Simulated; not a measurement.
# Gd2Mo2Pb3, PBE: a self-consistent calculation at fixed positions

Program: an electronic-structure code (development build), plane waves with its own PAW datasets. The cell is a known structure type with other elements put in, then strained and with its atoms displaced. It was generated, and needn't be a real material.

## Input

Lengths are in Å, energies in eV and positions fractional. Keys for the starting density, mixing and convergence are left out.

```yaml
crystal:
  lattice:
    - [0.006197, 3.868127, 0.01196]
    - [6.888395, -1.923109, -0.004419]
    - [2.621742, -0.014687, -6.164111]
  atoms:
    - { symbol: Gd, position: [0.403464, 0.790547, 0.818683] }
    - { symbol: Gd, position: [0.618945, 0.22315, 0.1717] }
    - { symbol: Mo, position: [0.151664, 0.320356, 0.676184] }
    - { symbol: Mo, position: [0.841138, 0.688657, 0.32445] }
    - { symbol: Pb, position: [0.250947, 0.505083, 0.269167] }
    - { symbol: Pb, position: [0.753932, 0.500381, 0.726157] }
    - { symbol: Pb, position: [0.996315, 0.998853, 0.994897] }
kpoints:
  mp_grid: { grid: [5, 3, 3], shift: [0.5, 0.0, 0.5] }
magnetization:
  spin_polarized: false
scf:
  occupations: { method: fermi_dirac }
  lower_state_search: "off"
hamiltonian:
  pseudopotentials: { kind: paw }
  xc: pbe
basis:
  ecutwfc: 420
```

## Result

- Free energy: -64271.7878 eV per cell, -9181.6840 eV per atom (its zero depends on the PAW datasets)
- Energy extrapolated to zero smearing: -64270.8913 eV per cell
- Valence electrons: 106
- k-points at the start of the run: 23
- Spin: not polarised

Electrons near each atom are the smooth valence density's integral over a sphere (radii in Å: Gd 1.40, Mo 1.40, Pb 1.40). The spheres may overlap, only waves up to 11 Å⁻¹ are summed, and the values aren't ionic charges.

| Atom | Electrons |
|---|---|
| Gd 1 | 15.98 |
| Gd 2 | 15.97 |
| Mo 3 | 13.21 |
| Mo 4 | 13.18 |
| Pb 5 | 12.81 |
| Pb 6 | 12.86 |
| Pb 7 | 12.74 |

Long-wave Fourier components of the smooth valence density, as its integral over the cell times exp(-iG·r), in electrons:

| h k l | d, Å | Re | Im |
|---|---|---|---|
| 0 1 0 | 6.342 | -15.2 | 0.49 |
| 0 0 1 | 6.165 | 11.7 | 0.77 |
| 0 1 1 | 5.665 | 14.8 | 0.04 |
| 0 1 -1 | 3.748 | 23.1 | -1.74 |
| 1 0 0 | 3.705 | 0.77 | 1.80 |
| 1 -1 0 | 3.694 | -0.34 | 1.19 |
| 0 2 1 | 3.415 | -18.5 | 1.82 |
| 1 -1 -1 | 3.351 | 5.76 | 0.27 |
| 1 0 1 | 3.340 | 5.05 | 0.46 |
| 0 1 2 | 3.332 | -4.92 | 0.70 |
| 0 2 0 | 3.171 | -7.34 | 1.94 |
| 0 0 2 | 3.082 | -29.6 | -0.68 |
| 1 0 -1 | 3.034 | -12.3 | 1.05 |
| 1 -1 1 | 3.014 | -12.4 | -0.20 |

This state isn't known to be the ground state.
